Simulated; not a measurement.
# SrNiO3, r2SCAN0: a self-consistent calculation at fixed positions

Program: an electronic-structure code (development build), plane waves with its own PAW datasets. The cell is a known structure type with other elements put in, at an estimated volume. It was generated, and needn't be a real material.

## Input

Lengths are in Å, energies in eV and positions fractional. Keys for the starting density, mixing and convergence are left out.

```yaml
crystal:
  lattice:
    - [3.79515931, 0.0, 0.0]
    - [0.0, 3.79515931, 0.0]
    - [0.0, 0.0, 3.79515931]
  atoms:
    - { symbol: Sr, position: [0.5, 0.5, 0.5] }
    - { symbol: Ni, position: [0.0, 0.0, 0.0], spin: 2.0 }
    - { symbol: O, position: [0.5, 0.0, 0.0] }
    - { symbol: O, position: [0.0, 0.5, 0.0] }
    - { symbol: O, position: [0.0, 0.0, 0.5] }
kpoints:
  mp_grid: { grid: [5, 5, 5], shift: [0, 0, 0] }
magnetization:
  spin_polarized: true
scf:
  occupations: { method: gaussian, width: 0.0213 }
hamiltonian:
  pseudopotentials: { kind: paw }
  xc: r2scan0
basis:
  ecutwfc: 500
```

## Result

- Free energy: -11102.5702 eV per cell, -2220.5140 eV per atom (its zero depends on the PAW datasets)
- Energy extrapolated to zero smearing: -11102.5700 eV per cell
- Valence electrons: 46
- k-points at the start of the run: 10
- Spin: collinear
- Total spin moment of the cell: about 0.0 μB

Electrons near each atom are the smooth valence density's integral over a sphere (radii in Å: Sr 1.40, Ni 1.38, O 0.95). The spheres may overlap, only waves up to 11 Å⁻¹ are summed, and the values aren't ionic charges. The spin moments are the program's own, from other spheres that don't overlap.

| Atom | Electrons | Spin moment, μB |
|---|---|---|
| Sr 1 | 8.09 | 0.01 |
| Ni 2 | 18.68 | 1.18 |
| O 3 | 5.67 | -0.43 |
| O 4 | 5.67 | -0.43 |
| O 5 | 5.69 | -0.36 |

Long-wave Fourier components of the smooth valence density, as its integral over the cell times exp(-iG·r), in electrons:

| h k l | d, Å | Re | Im |
|---|---|---|---|
| 0 0 1 | 3.795 | 13.7 | 0.00 |
| 0 1 0 | 3.795 | 13.8 | 0.00 |
| 1 0 0 | 3.795 | 13.8 | 0.00 |
| 0 1 1 | 2.684 | 12.4 | 0.00 |
| 0 1 -1 | 2.684 | 12.4 | 0.00 |
| 1 0 1 | 2.684 | 12.4 | 0.00 |
| 1 0 -1 | 2.684 | 12.4 | 0.00 |
| 1 1 0 | 2.684 | 12.4 | 0.00 |
| 1 -1 0 | 2.684 | 12.4 | 0.00 |
| 1 1 1 | 2.191 | -1.85 | 0.00 |
| 1 1 -1 | 2.191 | -1.85 | 0.00 |
| 1 -1 1 | 2.191 | -1.85 | 0.00 |
| 1 -1 -1 | 2.191 | -1.85 | 0.00 |
| 0 0 2 | 1.898 | 20.3 | 0.00 |

This state isn't known to be the ground state.
